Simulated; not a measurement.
# Co4Si2S8, r2SCAN: a self-consistent calculation at fixed positions

Program: an electronic-structure code (development build), plane waves with its own PAW datasets. The cell is a known structure type with other elements put in, at an estimated volume. It was generated, and needn't be a real material.

## Input

Lengths are in Å, energies in eV and positions fractional. Keys for the starting density, mixing and convergence are left out.

```yaml
crystal:
  lattice:
    - [-3.43620065, 0.0, 5.77753228]
    - [3.43620065, 0.0, 5.77753228]
    - [3.43620065, 6.73008652, 0.0]
  atoms:
    - { symbol: Co, position: [0.48148, 0.48148, 0.25] }
    - { symbol: Co, position: [0.76852, 0.76852, 0.25] }
    - { symbol: Co, position: [0.51852, 0.51852, 0.75] }
    - { symbol: Co, position: [0.23148, 0.23148, 0.75] }
    - { symbol: Si, position: [0.125, 0.125, 0.25] }
    - { symbol: Si, position: [0.875, 0.875, 0.75] }
    - { symbol: S, position: [0.3222, 0.1386, 0.0968] }
    - { symbol: S, position: [0.1386, 0.3222, 0.4032] }
    - { symbol: S, position: [0.2646, 0.7746, 0.4032] }
    - { symbol: S, position: [0.7746, 0.2646, 0.0968] }
    - { symbol: S, position: [0.6778, 0.8614, 0.9032] }
    - { symbol: S, position: [0.8614, 0.6778, 0.5968] }
    - { symbol: S, position: [0.7354, 0.2254, 0.5968] }
    - { symbol: S, position: [0.2254, 0.7354, 0.9032] }
kpoints:
  mp_grid: { grid: [4, 4, 3], shift: [0.0, 0.0, 0.5] }
magnetization:
  spin_polarized: false
scf:
  occupations: { method: cold, width: 0.0101 }
  lower_state_search: "off"
hamiltonian:
  pseudopotentials: { kind: paw }
  xc: r2scan
basis:
  ecutwfc: 500
```

## Result

- Free energy: -29047.6373 eV per cell, -2074.8312 eV per atom (its zero depends on the PAW datasets)
- Energy extrapolated to zero smearing: -29047.6373 eV per cell
- Valence electrons: 124
- k-points at the start of the run: 17
- Spin: not polarised

Electrons near each atom are the smooth valence density's integral over a sphere (radii in Å: Co 1.39, Si 1.40, S 1.32). The spheres may overlap, only waves up to 11 Å⁻¹ are summed, and the values aren't ionic charges.

| Atom | Electrons |
|---|---|
| Co 1 | 16.15 |
| Co 2 | 16.15 |
| Co 3 | 16.15 |
| Co 4 | 16.15 |
| Si 5 | 5.07 |
| Si 6 | 5.07 |
| S 7 | 5.54 |
| S 8 | 5.54 |
| S 9 | 5.54 |
| S 10 | 5.54 |
| S 11 | 5.54 |
| S 12 | 5.54 |
| S 13 | 5.54 |
| S 14 | 5.54 |

Long-wave Fourier components of the smooth valence density, as its integral over the cell times exp(-iG·r), in electrons:

| h k l | d, Å | Re | Im |
|---|---|---|---|
| 0 1 0 | 5.409 | -20.5 | 0.00 |
| 0 1 1 | 5.409 | 20.5 | 0.00 |
| 1 0 0 | 5.409 | -20.5 | 0.00 |
| 1 0 -1 | 5.409 | -20.5 | 0.00 |
| 1 1 1 | 4.384 | 4.55 | 0.00 |
| 1 1 -1 | 4.384 | -4.55 | 0.00 |
| 0 1 2 | 3.573 | 10.5 | 0.00 |
| 0 1 -1 | 3.573 | -10.5 | 0.00 |
| 1 0 1 | 3.573 | 10.5 | 0.00 |
| 1 0 -2 | 3.573 | 10.5 | 0.00 |
| 0 0 2 | 3.365 | -46.9 | 0.00 |
| 1 2 0 | 3.260 | -38.2 | 0.00 |
| 1 2 1 | 3.260 | -38.2 | 0.00 |
| 2 1 0 | 3.260 | -38.2 | 0.00 |

This state isn't known to be the ground state.
